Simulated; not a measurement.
# Tb2O4, PBE +U: a self-consistent calculation at fixed positions

Program: an electronic-structure code (development build), plane waves with its own PAW datasets. The cell is a known structure type with other elements put in, at an estimated volume. It was generated, and needn't be a real material.

## Input

Lengths are in Å, energies in eV and positions fractional. Keys for the starting density, mixing and convergence are left out.

```yaml
crystal:
  lattice:
    - [2.60393933, 2.60393933, 0.0]
    - [-2.60393933, 2.60393933, 0.0]
    - [0.0, 0.0, 5.20787866]
  atoms:
    - { symbol: Tb, position: [0.0, 0.0, 0.0], spin: 7.0 }
    - { symbol: Tb, position: [0.5, 0.5, 0.5], spin: -7.0 }
    - { symbol: O, position: [0.5, 0.0, 0.25] }
    - { symbol: O, position: [0.0, 0.5, 0.75] }
    - { symbol: O, position: [0.5, 0.0, 0.75] }
    - { symbol: O, position: [0.0, 0.5, 0.25] }
kpoints:
  mp_grid: { grid: [5, 5, 4], shift: [0.0, 0.0, 0.0] }
magnetization:
  spin_polarized: true
scf:
  occupations: { method: fermi_dirac }
hamiltonian:
  pseudopotentials: { kind: paw }
  xc: pbe
  hubbard:
    projectors: all-electron-ortho-atomic
    sites: [{ species: Tb, l: f, u_eff: 7.2 }]
basis:
  ecutwfc: 420
```

## Result

- Free energy: -22161.5426 eV per cell, -3693.5904 eV per atom (its zero depends on the PAW datasets)
- Energy extrapolated to zero smearing: -22161.4745 eV per cell
- Valence electrons: 62
- k-points at the start of the run: 18
- Spin: collinear
- Total spin moment of the cell: about 0.0 μB

Electrons near each atom are the smooth valence density's integral over a sphere (radii in Å: Tb 1.40, O 0.95). The spheres may overlap, only waves up to 11 Å⁻¹ are summed, and the values aren't ionic charges. The spin moments are the program's own, from other spheres that don't overlap.

| Atom | Electrons | Spin moment, μB |
|---|---|---|
| Tb 1 | 16.99 | 6.23 |
| Tb 2 | 16.99 | -6.23 |
| O 3 | 5.73 | 0.00 |
| O 4 | 5.73 | 0.00 |
| O 5 | 5.73 | 0.00 |
| O 6 | 5.73 | 0.00 |

Long-wave Fourier components of the smooth valence density, as its integral over the cell times exp(-iG·r), in electrons:

| h k l | d, Å | Re | Im |
|---|---|---|---|
| 0 1 1 | 3.007 | 23.0 | 0.00 |
| 0 1 -1 | 3.007 | 23.0 | 0.00 |
| 1 0 1 | 3.007 | 23.0 | 0.00 |
| 1 0 -1 | 3.007 | 23.0 | 0.00 |
| 0 0 2 | 2.604 | 3.87 | 0.00 |
| 1 1 0 | 2.604 | 3.87 | 0.00 |
| 1 -1 0 | 2.604 | 3.87 | 0.00 |
| 0 2 0 | 1.841 | 24.0 | 0.00 |
| 1 1 2 | 1.841 | 24.0 | 0.00 |
| 1 1 -2 | 1.841 | 24.0 | 0.00 |
| 1 -1 2 | 1.841 | 24.0 | 0.00 |
| 1 -1 -2 | 1.841 | 24.0 | 0.00 |
| 2 0 0 | 1.841 | 24.0 | 0.00 |
| 0 1 3 | 1.570 | 9.93 | 0.00 |

This state isn't known to be the ground state. An open f shell has many self-consistent states, and a run often ends in a higher one.
